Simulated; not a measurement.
# Ba3V2O8, PBE: a self-consistent calculation at fixed positions

Program: an electronic-structure code (development build), plane waves with its own PAW datasets. The cell is strained, with displaced atoms. It was generated, and needn't be a real material.

## Input

Lengths are in Å, energies in eV and positions fractional. Keys for the starting density, mixing and convergence are left out.

```yaml
crystal:
  lattice:
    - [2.89033172, 1.64739627, 7.07321819]
    - [-2.86176982, 1.642197, 7.0628066]
    - [0.00977825, -3.31692401, 7.07443994]
  atoms:
    - { symbol: Ba, position: [0.0068038, 0.99357701, 0.00884751] }
    - { symbol: Ba, position: [0.79671232, 0.79197459, 0.79192688] }
    - { symbol: Ba, position: [0.21756328, 0.21383361, 0.19220859] }
    - { symbol: V, position: [0.59765235, 0.58520171, 0.58754512] }
    - { symbol: V, position: [0.39703438, 0.41029934, 0.40911358] }
    - { symbol: O, position: [0.67235928, 0.66826387, 0.66140319] }
    - { symbol: O, position: [0.32713702, 0.33183511, 0.3318711] }
    - { symbol: O, position: [0.72705211, 0.24433893, 0.73053167] }
    - { symbol: O, position: [0.72709428, 0.72177371, 0.2481757] }
    - { symbol: O, position: [0.25402132, 0.73136752, 0.71553299] }
    - { symbol: O, position: [0.27080866, 0.74977407, 0.27562481] }
    - { symbol: O, position: [0.74425229, 0.27033705, 0.28479369] }
    - { symbol: O, position: [0.28798315, 0.2720278, 0.74678775] }
kpoints:
  mp_grid: { grid: [4, 4, 4], shift: [0.0, 0.0, 0.0] }
magnetization:
  spin_polarized: false
scf:
  occupations: { method: fermi_dirac }
  lower_state_search: "off"
hamiltonian:
  pseudopotentials: { kind: paw }
  xc: pbe
basis:
  ecutwfc: 420
```

## Result

- Free energy: -28229.7230 eV per cell, -2171.5172 eV per atom (its zero depends on the PAW datasets)
- Energy extrapolated to zero smearing: -28229.7230 eV per cell
- Valence electrons: 104
- k-points at the start of the run: 36
- Spin: not polarised

Electrons near each atom are the smooth valence density's integral over a sphere (radii in Å: Ba 1.40, V 1.40, O 0.95). The spheres may overlap, only waves up to 11 Å⁻¹ are summed, and the values aren't ionic charges.

| Atom | Electrons |
|---|---|
| Ba 1 | 7.36 |
| Ba 2 | 7.37 |
| Ba 3 | 7.38 |
| V 4 | 15.84 |
| V 5 | 15.89 |
| O 6 | 5.76 |
| O 7 | 5.82 |
| O 8 | 5.78 |
| O 9 | 5.78 |
| O 10 | 5.76 |
| O 11 | 5.78 |
| O 12 | 5.73 |
| O 13 | 5.77 |

Long-wave Fourier components of the smooth valence density, as its integral over the cell times exp(-iG·r), in electrons:

| h k l | d, Å | Re | Im |
|---|---|---|---|
| 1 1 1 | 7.070 | 1.14 | 0.15 |
| 1 0 0 | 4.851 | -16.6 | -0.58 |
| 0 1 0 | 4.837 | -16.8 | -0.07 |
| 0 0 1 | 4.834 | -17.2 | -0.41 |
| 1 0 1 | 4.510 | 8.74 | -0.73 |
| 0 1 1 | 4.505 | 10.8 | 0.13 |
| 1 1 0 | 4.490 | 8.83 | 1.41 |
| 2 1 1 | 3.634 | -16.5 | -1.15 |
| 1 1 2 | 3.628 | -16.8 | -1.03 |
| 1 2 1 | 3.619 | -15.9 | -0.75 |
| 2 2 2 | 3.535 | -26.3 | -1.40 |
| 2 1 2 | 3.234 | 18.9 | 0.38 |
| 1 2 2 | 3.227 | 20.0 | 0.55 |
| 2 2 1 | 3.220 | 20.9 | -0.11 |

This state isn't known to be the ground state.
